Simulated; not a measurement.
# EuCl2Sb2, a composed functional: a self-consistent calculation at fixed positions

Program: an electronic-structure code (development build), plane waves with its own PAW datasets. The cell is a known structure type with other elements put in, at an estimated volume. It was generated, and needn't be a real material.

## Input

Lengths are in Å, energies in eV and positions fractional. Keys for the starting density, mixing and convergence are left out.

```yaml
crystal:
  lattice:
    - [0.0, 4.459313, 0.0]
    - [4.459313, 0.0, 0.0]
    - [2.229657, 2.229657, -6.532911]
  atoms:
    - { symbol: Eu, position: [0.0, 0.0, 0.0] }
    - { symbol: Cl, position: [0.75, 0.25, 0.5] }
    - { symbol: Cl, position: [0.25, 0.75, 0.5] }
    - { symbol: Sb, position: [0.36109, 0.36109, 0.27782] }
    - { symbol: Sb, position: [0.63891, 0.63891, 0.72218] }
kpoints:
  mp_grid: { grid: [4, 4, 3], shift: [0.5, 0.5, 0.5] }
magnetization:
  spin_polarized: false
scf:
  occupations: { method: fermi_dirac, width: 0.0223 }
  lower_state_search: "off"
hamiltonian:
  pseudopotentials: { kind: paw }
  xc:
    exchange: { pbe: { weight: 1.0, kappa: 1.087, mu: 0.137 } }
    correlation: { pbe: { weight: 1.0, beta: 0.0573 } }
basis:
  ecutwfc: 420
```

## Result

- Free energy: -23628.1470 eV per cell, -4725.6294 eV per atom (its zero depends on the PAW datasets)
- Energy extrapolated to zero smearing: -23628.0838 eV per cell
- Valence electrons: 61
- k-points at the start of the run: 16
- Spin: not polarised

Electrons near each atom are the smooth valence density's integral over a sphere (radii in Å: Eu 1.40, Cl 1.28, Sb 1.40). The spheres may overlap, only waves up to 11 Å⁻¹ are summed, and the values aren't ionic charges.

| Atom | Electrons |
|---|---|
| Eu 1 | 14.64 |
| Cl 2 | 6.30 |
| Cl 3 | 6.30 |
| Sb 4 | 13.03 |
| Sb 5 | 13.03 |

Long-wave Fourier components of the smooth valence density, as its integral over the cell times exp(-iG·r), in electrons:

| h k l | d, Å | Re | Im |
|---|---|---|---|
| 0 0 1 | 6.533 | -1.90 | 0.00 |
| 0 1 0 | 4.220 | -2.17 | 0.00 |
| 0 1 1 | 4.220 | -2.17 | 0.00 |
| 1 0 0 | 4.220 | -2.17 | 0.00 |
| 1 0 1 | 4.220 | -2.17 | 0.00 |
| 0 0 2 | 3.267 | 0.46 | 0.00 |
| 1 1 1 | 3.153 | 20.9 | 0.00 |
| 1 -1 0 | 3.153 | 20.9 | 0.00 |
| 0 1 2 | 3.116 | 25.7 | 0.00 |
| 0 1 -1 | 3.116 | 25.7 | 0.00 |
| 1 0 2 | 3.116 | 25.7 | 0.00 |
| 1 0 -1 | 3.116 | 25.7 | 0.00 |
| 1 1 0 | 2.840 | 12.6 | 0.00 |
| 1 1 2 | 2.840 | 12.6 | 0.00 |

This state isn't known to be the ground state.
